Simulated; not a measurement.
# Lu8Co8Al4C4, a composed functional: a self-consistent calculation at fixed positions

Program: an electronic-structure code (development build), plane waves with its own PAW datasets. The cell is disordered. It was generated, and needn't be a real material.

## Input

Lengths are in Å, energies in eV and positions fractional. Keys for the starting density, mixing and convergence are left out.

```yaml
crystal:
  lattice:
    - [7.040223, -1.026763, 0.070664]
    - [0.093374, 7.502119, 1.153339]
    - [0.711677, 0.338241, 8.475181]
  atoms:
    - { symbol: Lu, position: [0.991552, 0.867491, 0.942687] }
    - { symbol: Lu, position: [0.516554, 0.18718, 0.986582] }
    - { symbol: Lu, position: [0.620927, 0.758857, 0.199077] }
    - { symbol: Lu, position: [0.177236, 0.515849, 0.465555] }
    - { symbol: Lu, position: [0.202139, 0.401568, 0.120803] }
    - { symbol: Lu, position: [0.437547, 0.97928, 0.440378] }
    - { symbol: Lu, position: [0.724159, 0.047576, 0.695929] }
    - { symbol: Lu, position: [0.800359, 0.46481, 0.710674] }
    - { symbol: Co, position: [0.24702, 0.101707, 0.694032] }
    - { symbol: Co, position: [0.063084, 0.260837, 0.863353] }
    - { symbol: Co, position: [0.308658, 0.530275, 0.768008] }
    - { symbol: Co, position: [0.95969, 0.787546, 0.34319] }
    - { symbol: Co, position: [0.568715, 0.605863, 0.926683] }
    - { symbol: Co, position: [0.388797, 0.86215, 0.891068] }
    - { symbol: Co, position: [0.561768, 0.460847, 0.463584] }
    - { symbol: Co, position: [0.814771, 0.43882, 0.044828] }
    - { symbol: Al, position: [0.236727, 0.749243, 0.164375] }
    - { symbol: Al, position: [0.099029, 0.15391, 0.434916] }
    - { symbol: Al, position: [0.975877, 0.822609, 0.614858] }
    - { symbol: Al, position: [0.193399, 0.03643, 0.203414] }
    - { symbol: C, position: [0.584812, 0.70547, 0.668321] }
    - { symbol: C, position: [0.957835, 0.591089, 0.196126] }
    - { symbol: C, position: [0.87008, 0.30453, 0.464327] }
    - { symbol: C, position: [0.241979, 0.800585, 0.696155] }
kpoints:
  mp_grid: { grid: [3, 3, 2], shift: [0.0, 0.0, 0.0] }
magnetization:
  spin_polarized: false
scf:
  occupations: { method: fermi_dirac, width: 0.0753 }
  lower_state_search: "off"
hamiltonian:
  pseudopotentials: { kind: paw }
  xc: { exchange: slater, correlation: lyp }
basis:
  ecutwfc: 420
```

## Result

- Free energy: -158401.3487 eV per cell, -6600.0562 eV per atom (its zero depends on the PAW datasets)
- Energy extrapolated to zero smearing: -158401.0395 eV per cell
- Valence electrons: 364
- k-points at the start of the run: 10
- Spin: not polarised

Electrons near each atom are the smooth valence density's integral over a sphere (radii in Å: Lu 1.40, Co 1.39, Al 1.40, C 1.06). The spheres may overlap, only waves up to 11 Å⁻¹ are summed, and the values aren't ionic charges.

| Atom | Electrons |
|---|---|
| Lu 1 | 22.95 |
| Lu 2 | 22.90 |
| Lu 3 | 22.91 |
| Lu 4 | 22.97 |
| Lu 5 | 23.04 |
| Lu 6 | 22.91 |
| Lu 7 | 22.96 |
| Lu 8 | 23.01 |
| Co 9 | 16.49 |
| Co 10 | 16.41 |
| Co 11 | 16.51 |
| Co 12 | 16.76 |
| Co 13 | 16.65 |
| Co 14 | 16.72 |
| Co 15 | 16.10 |
| Co 16 | 16.43 |
| Al 17 | 2.68 |
| Al 18 | 2.42 |
| Al 19 | 2.42 |
| Al 20 | 2.53 |
| C 21 | 3.30 |
| C 22 | 3.46 |
| C 23 | 3.33 |
| C 24 | 3.50 |

Long-wave Fourier components of the smooth valence density, as its integral over the cell times exp(-iG·r), in electrons:

| h k l | d, Å | Re | Im |
|---|---|---|---|
| 0 0 1 | 8.299 | 28.7 | 41.2 |
| 0 1 0 | 7.367 | -26.3 | 11.6 |
| 1 0 0 | 7.009 | -19.7 | -6.94 |
| 0 1 1 | 6.175 | 28.3 | 9.83 |
| 1 0 1 | 5.686 | -1.06 | 8.50 |
| 1 -1 0 | 5.504 | -5.97 | 3.94 |
| 1 0 -1 | 5.076 | 7.10 | 8.81 |
| 0 1 -1 | 5.021 | -32.7 | -20.9 |
| 1 1 0 | 4.738 | -32.8 | -6.98 |
| 1 -1 -1 | 4.727 | 22.9 | 9.85 |
| 1 1 1 | 4.545 | 23.0 | 23.0 |
| 1 -1 1 | 4.459 | 24.2 | -16.9 |
| 0 0 2 | 4.149 | 19.3 | 23.0 |
| 0 1 2 | 3.982 | -39.0 | 1.76 |

This state isn't known to be the ground state.
